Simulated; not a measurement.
# O7Be4Te, PBE: a self-consistent calculation at fixed positions

Program: an electronic-structure code (development build), plane waves with its own PAW datasets. The cell is a slab in vacuum. It was generated, and needn't be a real material.

## Input

Lengths are in Å, energies in eV and positions fractional. Keys for the starting density, mixing and convergence are left out.

```yaml
crystal:
  lattice:
    - [5.253198, 0.0, 0.0]
    - [2.378961, -4.667431, 0.0]
    - [0.0, 0.0, 19.94518887]
  atoms:
    - { symbol: O, position: [0.841336, 0.860292, 0.46016113] }
    - { symbol: O, position: [0.001865, 0.537788, 0.57504029] }
    - { symbol: O, position: [0.040151, 0.023983, 0.57026372] }
    - { symbol: O, position: [0.345247, 0.859165, 0.45895723] }
    - { symbol: O, position: [0.363316, 0.359249, 0.45709884] }
    - { symbol: O, position: [0.844346, 0.365486, 0.4550992] }
    - { symbol: O, position: [0.517214, 0.039122, 0.57407206] }
    - { symbol: Be, position: [0.686853, 0.67949, 0.42495971] }
    - { symbol: Be, position: [0.163916, 0.702458, 0.43266086] }
    - { symbol: Be, position: [0.663929, 0.183865, 0.4379755] }
    - { symbol: Be, position: [0.843432, 0.861988, 0.54200604] }
    - { symbol: Te, position: [0.206271, 0.170845, 0.51635635] }
kpoints:
  mp_grid: { grid: [4, 4, 1], shift: [0.5, 0.5, 0.0] }
magnetization:
  spin_polarized: false
scf:
  occupations: { method: fermi_dirac }
hamiltonian:
  pseudopotentials: { kind: paw }
  xc: pbe
basis:
  ecutwfc: 420
```

## Result

- Free energy: -11323.0788 eV per cell, -943.5899 eV per atom (its zero depends on the PAW datasets)
- Energy extrapolated to zero smearing: -11323.0207 eV per cell
- Valence electrons: 66
- k-points at the start of the run: 8
- Spin: not polarised

Electrons near each atom are the smooth valence density's integral over a sphere (radii in Å: O 0.95, Be 1.31, Te 1.40). The spheres may overlap, only waves up to 11 Å⁻¹ are summed, and the values aren't ionic charges.

| Atom | Electrons |
|---|---|
| O 1 | 5.93 |
| O 2 | 5.56 |
| O 3 | 5.80 |
| O 4 | 5.90 |
| O 5 | 5.91 |
| O 6 | 5.80 |
| O 7 | 5.73 |
| Be 8 | 3.42 |
| Be 9 | 3.64 |
| Be 10 | 4.48 |
| Be 11 | 4.13 |
| Te 12 | 15.54 |

Long-wave Fourier components of the smooth valence density, as the integral over the cell of the density times exp(-iG·r), in electrons:

| h k l | d, Å | Re | Im |
|---|---|---|---|
| 0 0 1 | 19.945 | -61.8 | 1.70 |
| 0 0 2 | 9.973 | 50.4 | -2.53 |
| 0 0 3 | 6.648 | -34.6 | 1.79 |
| 0 0 4 | 4.986 | 17.9 | 0.71 |
| 1 0 0 | 4.680 | 8.07 | -10.2 |
| 0 1 0 | 4.667 | 11.2 | -9.71 |
| 1 0 1 | 4.556 | -5.67 | 13.0 |
| 1 0 -1 | 4.556 | -9.30 | 7.05 |
| 0 1 1 | 4.545 | -9.17 | 12.9 |
| 0 1 -1 | 4.545 | -12.1 | 6.24 |
| 1 1 0 | 4.473 | -13.1 | -5.49 |
| 1 1 1 | 4.365 | 12.5 | 1.89 |
| 1 1 -1 | 4.365 | 12.1 | 9.22 |
| 1 0 2 | 4.237 | 2.52 | -15.1 |

This state isn't known to be the ground state.
